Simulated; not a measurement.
# VH2, r2SCAN with spin-orbit coupling: a self-consistent calculation at fixed positions

Program: an electronic-structure code (development build), plane waves with its own PAW datasets. The cell matches entry 1538936 of the Crystallography Open Database, at 0.980 times its volume per atom.

## Input

Lengths are in Å, energies in eV and positions fractional. Keys for the starting density, mixing and convergence are left out.

```yaml
crystal:
  lattice:
    - [0.0, 2.12129, 2.12129]
    - [2.12129, 0.0, 2.12129]
    - [2.12129, 2.12129, 0.0]
  atoms:
    - { symbol: V, position: [0.0, 0.0, 0.0], spin: 2, spin_axis: [0.70711, 0.70711, 0.0] }
    - { symbol: H, position: [0.25, 0.25, 0.25] }
    - { symbol: H, position: [0.75, 0.75, 0.75] }
kpoints:
  mp_grid: { grid: [7, 7, 7], shift: [0.0, 0.0, 0.0] }
magnetization:
  noncollinear: true
  spin_orbit: true
scf:
  occupations: { method: fermi_dirac }
hamiltonian:
  pseudopotentials: { kind: paw_fr }
  xc: r2scan
basis:
  ecutwfc: 500
```

## Result

- Free energy: -2948.7972 eV per cell, -982.9324 eV per atom (its zero depends on the PAW datasets)
- Energy extrapolated to zero smearing: -2948.7752 eV per cell
- Valence electrons: 15
- k-points at the start of the run: 64
- Spin: spinor wavefunctions
- Total spin moment of the cell: about (0.2, 0.2, 0.0) μB

Electrons near each atom are the smooth valence density's integral over a sphere (radii in Å: V 1.40, H 0.66). The spheres may overlap, only waves up to 11 Å⁻¹ are summed, and the values aren't ionic charges. The spin moments are the program's own, under a smooth weight round each atom that overlaps its neighbours', so an atom can show some of a neighbour's spin and they needn't add up to the total.

| Atom | Electrons | Spin moment (x, y, z), μB |
|---|---|---|
| V 1 | 12.55 | 0.14, 0.14, 0.00 |
| H 2 | 0.77 | 0.05, 0.05, 0.00 |
| H 3 | 0.77 | 0.05, 0.05, 0.00 |

Long-wave Fourier components of the smooth valence density, as its integral over the cell times exp(-iG·r), in electrons:

| h k l | d, Å | Re | Im |
|---|---|---|---|
| 0 0 1 | 2.450 | 7.02 | 0.00 |
| 0 1 0 | 2.450 | 7.02 | 0.00 |
| 1 0 0 | 2.450 | 7.02 | 0.00 |
| 1 1 1 | 2.450 | 7.02 | 0.00 |
| 0 1 1 | 2.121 | 5.10 | 0.00 |
| 1 0 1 | 2.121 | 5.10 | 0.00 |
| 1 1 0 | 2.121 | 5.10 | 0.00 |
| 0 1 -1 | 1.500 | 4.31 | 0.00 |
| 1 0 -1 | 1.500 | 4.31 | 0.00 |
| 1 1 2 | 1.500 | 4.31 | 0.00 |
| 1 2 1 | 1.500 | 4.31 | 0.00 |
| 1 -1 0 | 1.500 | 4.31 | 0.00 |
| 2 1 1 | 1.500 | 4.31 | 0.00 |
| 0 1 2 | 1.279 | 2.66 | 0.00 |

This state isn't known to be the ground state.
